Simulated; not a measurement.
# Ni2F4, PBEsol +U: a self-consistent calculation at fixed positions

Program: an electronic-structure code (development build), plane waves with its own PAW datasets. The cell is a known structure type with other elements put in, at an estimated volume. It was generated, and needn't be a real material.

## Input

Lengths are in Å, energies in eV and positions fractional. Keys for the starting density, mixing and convergence are left out.

```yaml
crystal:
  lattice:
    - [4.5868696, 0.0, 0.0]
    - [0.0, 4.5868696, 0.0]
    - [0.0, 0.0, 3.01518642]
  atoms:
    - { symbol: Ni, position: [0.0, 0.0, 0.0], spin: 2.0 }
    - { symbol: Ni, position: [0.5, 0.5, 0.5], spin: -2.0 }
    - { symbol: F, position: [0.304, 0.304, 0.0] }
    - { symbol: F, position: [0.696, 0.696, 0.0] }
    - { symbol: F, position: [0.804, 0.196, 0.5] }
    - { symbol: F, position: [0.196, 0.804, 0.5] }
kpoints:
  mp_grid: { grid: [4, 4, 6], shift: [0.5, 0.5, 0.0] }
magnetization:
  spin_polarized: true
scf:
  occupations: { method: fermi_dirac }
hamiltonian:
  pseudopotentials: { kind: paw }
  xc: pbesol
  hubbard:
    projectors: all-electron-ortho-atomic
    sites: [{ species: Ni, l: d, u_eff: 3.96 }]
basis:
  ecutwfc: 420
```

## Result

- Free energy: -14809.1568 eV per cell, -2468.1928 eV per atom (its zero depends on the PAW datasets)
- Energy extrapolated to zero smearing: -14809.1568 eV per cell
- Valence electrons: 64
- k-points at the start of the run: 24
- Spin: collinear
- Total spin moment of the cell: about 0.0 μB

Electrons near each atom are the smooth valence density's integral over a sphere (radii in Å: Ni 1.38, F 0.96). The spheres may overlap, only waves up to 11 Å⁻¹ are summed, and the values aren't ionic charges. The spin moments are the program's own, from other spheres that don't overlap.

| Atom | Electrons | Spin moment, μB |
|---|---|---|
| Ni 1 | 17.87 | 1.69 |
| Ni 2 | 17.87 | -1.69 |
| F 3 | 6.74 | -0.04 |
| F 4 | 6.74 | -0.04 |
| F 5 | 6.74 | 0.04 |
| F 6 | 6.74 | 0.04 |

Long-wave Fourier components of the smooth valence density, as its integral over the cell times exp(-iG·r), in electrons:

| h k l | d, Å | Re | Im |
|---|---|---|---|
| 1 1 0 | 3.243 | 30.2 | 0.00 |
| 1 -1 0 | 3.243 | 30.2 | 0.00 |
| 0 1 1 | 2.520 | 18.0 | 0.00 |
| 0 1 -1 | 2.520 | 18.0 | 0.00 |
| 1 0 1 | 2.520 | 18.0 | 0.00 |
| 1 0 -1 | 2.520 | 18.0 | 0.00 |
| 0 2 0 | 2.293 | 9.09 | 0.00 |
| 2 0 0 | 2.293 | 9.09 | 0.00 |
| 1 1 1 | 2.208 | -15.6 | 0.00 |
| 1 1 -1 | 2.208 | -15.6 | 0.00 |
| 1 -1 1 | 2.208 | 15.6 | 0.00 |
| 1 -1 -1 | 2.208 | 15.6 | 0.00 |
| 1 2 0 | 2.051 | 9.67 | 0.00 |
| 1 -2 0 | 2.051 | -9.67 | 0.00 |

This state isn't known to be the ground state.
